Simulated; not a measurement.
# PbCsBr3, PBE: a self-consistent calculation at fixed positions

Program: an electronic-structure code (development build), plane waves with its own PAW datasets. The cell is strained, with displaced atoms. It was generated, and needn't be a real material.

## Input

Lengths are in Å, energies in eV and positions fractional. Keys for the starting density, mixing and convergence are left out.

```yaml
crystal:
  lattice:
    - [5.42449, -0.090466, -0.025658]
    - [-0.090466, 5.638977, -0.006087]
    - [-0.025658, -0.006087, 5.560402]
  atoms:
    - { symbol: Pb, position: [0.501444, 0.498714, 0.516256] }
    - { symbol: Cs, position: [0.99224, 0.977887, 0.00108] }
    - { symbol: Br, position: [0.997937, 0.493005, 0.527603] }
    - { symbol: Br, position: [0.471922, 0.986416, 0.497423] }
    - { symbol: Br, position: [0.50859, 0.455729, 0.011309] }
kpoints:
  mp_grid: { grid: [4, 3, 3], shift: [0.0, 0.5, 0.5] }
magnetization:
  spin_polarized: false
scf:
  occupations: { method: fermi_dirac }
  lower_state_search: "off"
hamiltonian:
  pseudopotentials: { kind: paw }
  xc: pbe
basis:
  ecutwfc: 420
```

## Result

- Free energy: -25932.1800 eV per cell, -5186.4360 eV per atom (its zero depends on the PAW datasets)
- Energy extrapolated to zero smearing: -25932.1791 eV per cell
- Valence electrons: 44
- k-points at the start of the run: 19
- Spin: not polarised

Electrons near each atom are the smooth valence density's integral over a sphere (radii in Å: Pb 1.40, Cs 1.40, Br 1.40). The spheres may overlap, only waves up to 11 Å⁻¹ are summed, and the values aren't ionic charges.

| Atom | Electrons |
|---|---|
| Pb 1 | 12.05 |
| Cs 2 | 6.68 |
| Br 3 | 6.19 |
| Br 4 | 6.15 |
| Br 5 | 6.16 |

Long-wave Fourier components of the smooth valence density, as its integral over the cell times exp(-iG·r), in electrons:

| h k l | d, Å | Re | Im |
|---|---|---|---|
| 0 1 0 | 5.637 | -10.4 | -0.52 |
| 0 0 1 | 5.560 | -10.3 | 1.57 |
| 1 0 0 | 5.422 | -10.3 | -0.19 |
| 1 -1 0 | 3.973 | 9.46 | -2.24 |
| 0 1 -1 | 3.963 | 9.74 | 0.85 |
| 0 1 1 | 3.954 | 9.66 | -2.15 |
| 1 0 -1 | 3.900 | 9.54 | 0.93 |
| 1 0 1 | 3.864 | 9.46 | 1.16 |
| 1 1 0 | 3.845 | 9.44 | 0.42 |
| 1 -1 -1 | 3.241 | 5.19 | -1.11 |
| 1 -1 1 | 3.225 | 4.95 | -0.98 |
| 1 1 -1 | 3.175 | 4.67 | 2.29 |
| 1 1 1 | 3.150 | 4.70 | 2.38 |
| 0 2 0 | 2.818 | 16.7 | 2.83 |

This state isn't known to be the ground state.
